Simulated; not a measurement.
# YC2, ωPBEh: a self-consistent calculation at fixed positions

Program: an electronic-structure code (development build), plane waves with its own PAW datasets. The cell matches entry 1532420 of the Crystallography Open Database, at 1.011 times its volume per atom.

## Input

Lengths are in Å, energies in eV and positions fractional. Keys for the starting density, mixing and convergence are left out.

```yaml
crystal:
  lattice:
    - [0.0, 3.690179, 0.0]
    - [3.690179, 0.0, 0.0]
    - [1.84509, 1.84509, -3.105106]
  atoms:
    - { symbol: "Y", position: [0.0, 0.0, 0.0] }
    - { symbol: C, position: [0.3951, 0.3951, 0.2098] }
    - { symbol: C, position: [0.6049, 0.6049, 0.7902] }
kpoints:
  mp_grid: { grid: [3, 3, 4], shift: [0, 0, 0] }
magnetization:
  spin_polarized: false
scf:
  occupations: { method: fermi_dirac }
hamiltonian:
  pseudopotentials: { kind: paw }
  xc: wpbeh
basis:
  ecutwfc: 420
```

## Result

The hybrid ran on the mesh above. Its free energy and density were then corrected to a 6×6×6 mesh, by adding the change that a PBE run showed between the two meshes.

- Free energy: -4352.9151 eV per cell, -1450.9717 eV per atom (its zero depends on the PAW datasets)
- Valence electrons: 19
- k-points at the start of the run: 14
- Spin: not polarised

Electrons near each atom are the smooth valence density's integral over a sphere (radii in Å: Y 1.40, C 1.06). The spheres may overlap, only waves up to 11 Å⁻¹ are summed, and the values aren't ionic charges.

| Atom | Electrons |
|---|---|
| Y 1 | 8.87 |
| C 2 | 4.23 |
| C 3 | 4.23 |

Long-wave Fourier components of the smooth valence density, as its integral over the cell times exp(-iG·r), in electrons:

| h k l | d, Å | Re | Im |
|---|---|---|---|
| 0 1 1 | 3.172 | 1.61 | 0.00 |
| 1 0 1 | 3.172 | 1.61 | 0.00 |
| 0 1 0 | 3.172 | 1.61 | 0.00 |
| 1 0 0 | 3.172 | 1.61 | 0.00 |
| 0 0 1 | 3.105 | 6.38 | 0.00 |
| 1 1 1 | 2.609 | 8.51 | 0.00 |
| 1 -1 0 | 2.609 | 8.51 | 0.00 |
| 1 1 2 | 1.998 | 3.42 | 0.00 |
| 1 1 0 | 1.998 | 3.42 | 0.00 |
| 1 -1 1 | 1.998 | 3.42 | 0.00 |
| 1 -1 -1 | 1.998 | 3.42 | 0.00 |
| 0 2 1 | 1.845 | 4.38 | 0.00 |
| 2 0 1 | 1.845 | 4.38 | 0.00 |
| 0 1 2 | 1.805 | 2.85 | 0.00 |

This state isn't known to be the ground state.
